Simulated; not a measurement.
# Pb2Sb2O4Cl2, PBE: a self-consistent calculation at fixed positions

Program: an electronic-structure code (development build), plane waves with its own PAW datasets. The cell is strained, with displaced atoms. It was generated, and needn't be a real material.

## Input

Lengths are in Å, energies in eV and positions fractional. Keys for the starting density, mixing and convergence are left out.

```yaml
crystal:
  lattice:
    - [5.66639, -0.004007, 0.003393]
    - [2.837573, -6.185094, 0.005674]
    - [-0.003299, 0.00354, -5.508396]
  atoms:
    - { symbol: Pb, position: [0.357877, 0.249283, 0.74651] }
    - { symbol: Pb, position: [0.674007, 0.761027, 0.232115] }
    - { symbol: Sb, position: [0.095476, 0.83672, 0.712925] }
    - { symbol: Sb, position: [0.930154, 0.126378, 0.269167] }
    - { symbol: O, position: [0.230519, 0.022244, 0.007582] }
    - { symbol: O, position: [0.777987, 0.986235, 0.490257] }
    - { symbol: O, position: [0.74735, 0.011937, 0.003882] }
    - { symbol: O, position: [0.249167, 0.966649, 0.493262] }
    - { symbol: Cl, position: [0.746137, 0.5084, 0.741254] }
    - { symbol: Cl, position: [0.274023, 0.468018, 0.253356] }
kpoints:
  mp_grid: { grid: [4, 3, 3], shift: [0.5, 0.5, 0.0] }
magnetization:
  spin_polarized: false
scf:
  occupations: { method: cold, width: 0.0266 }
  lower_state_search: "off"
hamiltonian:
  pseudopotentials: { kind: paw }
  xc: pbe
basis:
  ecutwfc: 420
```

## Result

- Free energy: -41212.1146 eV per cell, -4121.2115 eV per atom (its zero depends on the PAW datasets)
- Energy extrapolated to zero smearing: -41212.1146 eV per cell
- Valence electrons: 96
- k-points at the start of the run: 18
- Spin: not polarised

Electrons near each atom are the smooth valence density's integral over a sphere (radii in Å: Pb 1.40, Sb 1.40, O 0.95, Cl 1.28). The spheres may overlap, only waves up to 11 Å⁻¹ are summed, and the values aren't ionic charges.

| Atom | Electrons |
|---|---|
| Pb 1 | 11.77 |
| Pb 2 | 11.86 |
| Sb 3 | 13.24 |
| Sb 4 | 13.40 |
| O 5 | 5.61 |
| O 6 | 5.78 |
| O 7 | 5.64 |
| O 8 | 5.77 |
| Cl 9 | 6.18 |
| Cl 10 | 6.19 |

Long-wave Fourier components of the smooth valence density, as its integral over the cell times exp(-iG·r), in electrons:

| h k l | d, Å | Re | Im |
|---|---|---|---|
| 0 1 0 | 6.183 | 26.7 | 1.30 |
| 0 0 1 | 5.508 | -3.62 | -1.23 |
| 1 1 0 | 5.154 | 5.16 | 3.20 |
| 1 0 0 | 5.149 | 9.51 | -0.40 |
| 0 1 -1 | 4.116 | -2.68 | 1.13 |
| 0 1 1 | 4.110 | -0.42 | -6.17 |
| 1 1 -1 | 3.767 | 2.57 | -1.73 |
| 1 0 -1 | 3.762 | -19.7 | 3.82 |
| 1 1 1 | 3.760 | -13.3 | -0.27 |
| 1 0 1 | 3.760 | 12.2 | -0.20 |
| 1 2 0 | 3.336 | 15.8 | -0.05 |
| 1 -1 0 | 3.331 | 18.6 | -1.52 |
| 0 2 0 | 3.091 | 4.90 | 1.67 |
| 1 2 -1 | 2.856 | 32.0 | -1.27 |

This state isn't known to be the ground state.
